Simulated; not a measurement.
# Ni4CeTe, a composed functional: a self-consistent calculation at fixed positions

Program: an electronic-structure code (development build), plane waves with its own PAW datasets. The cell is a crystal's, with a point defect. It was generated, and needn't be a real material.

## Input

Lengths are in Å, energies in eV and positions fractional. Keys for the starting density, mixing and convergence are left out.

```yaml
crystal:
  lattice:
    - [0.010399, 3.606176, 3.609336]
    - [3.600047, -0.000517, 3.620253]
    - [3.624929, 3.641975, -0.0254]
  atoms:
    - { symbol: Ni, position: [0.586752, 0.656967, 0.593674] }
    - { symbol: Ni, position: [0.189051, 0.586826, 0.602623] }
    - { symbol: Ni, position: [0.602801, 0.595953, 0.16811] }
    - { symbol: Ni, position: [0.613715, 0.135365, 0.634589] }
    - { symbol: Ce, position: [0.221039, 0.252937, 0.323245] }
    - { symbol: Te, position: [0.952087, 0.971754, 0.050518] }
kpoints:
  mp_grid: { grid: [3, 3, 3], shift: [0, 0, 0] }
magnetization:
  spin_polarized: false
scf:
  occupations: { method: fermi_dirac }
hamiltonian:
  pseudopotentials: { kind: paw }
  xc:
    exchange: pbe
    correlation: pbe
    exx: { coeff: 0.414, omega: 0.237 }
basis:
  ecutwfc: 420
```

## Result

The hybrid ran on the mesh above. Its free energy and density were then corrected to a 4×4×4 mesh, by adding the change that a PBE run showed between the two meshes.

- Free energy: -36914.0783 eV per cell, -6152.3464 eV per atom (its zero depends on the PAW datasets)
- Valence electrons: 100
- k-points at the start of the run: 14
- Spin: not polarised

Electrons near each atom are the smooth valence density's integral over a sphere (radii in Å: Ni 1.38, Ce 1.40, Te 1.40). The spheres may overlap, only waves up to 11 Å⁻¹ are summed, and the values aren't ionic charges.

| Atom | Electrons |
|---|---|
| Ni 1 | 17.92 |
| Ni 2 | 18.03 |
| Ni 3 | 17.87 |
| Ni 4 | 17.82 |
| Ce 5 | 9.35 |
| Te 6 | 14.16 |

Long-wave Fourier components of the smooth valence density, as its integral over the cell times exp(-iG·r), in electrons:

| h k l | d, Å | Re | Im |
|---|---|---|---|
| 0 0 1 | 4.213 | -20.0 | 6.09 |
| 0 1 0 | 4.174 | -13.0 | 13.3 |
| 1 1 1 | 4.174 | -11.4 | -10.9 |
| 1 0 0 | 4.158 | -19.2 | 9.86 |
| 1 1 0 | 3.627 | 11.5 | 4.63 |
| 1 0 1 | 3.624 | 17.5 | 2.24 |
| 0 1 1 | 3.607 | 14.2 | 2.14 |
| 0 1 -1 | 2.577 | 10.2 | -4.00 |
| 1 1 2 | 2.569 | 11.6 | -5.91 |
| 1 0 -1 | 2.563 | 11.9 | 10.2 |
| 1 2 1 | 2.553 | 9.91 | 8.43 |
| 2 1 1 | 2.551 | 12.5 | 5.19 |
| 1 -1 0 | 2.544 | 12.3 | 12.3 |
| 1 0 2 | 2.197 | 19.5 | 15.4 |

This state isn't known to be the ground state.
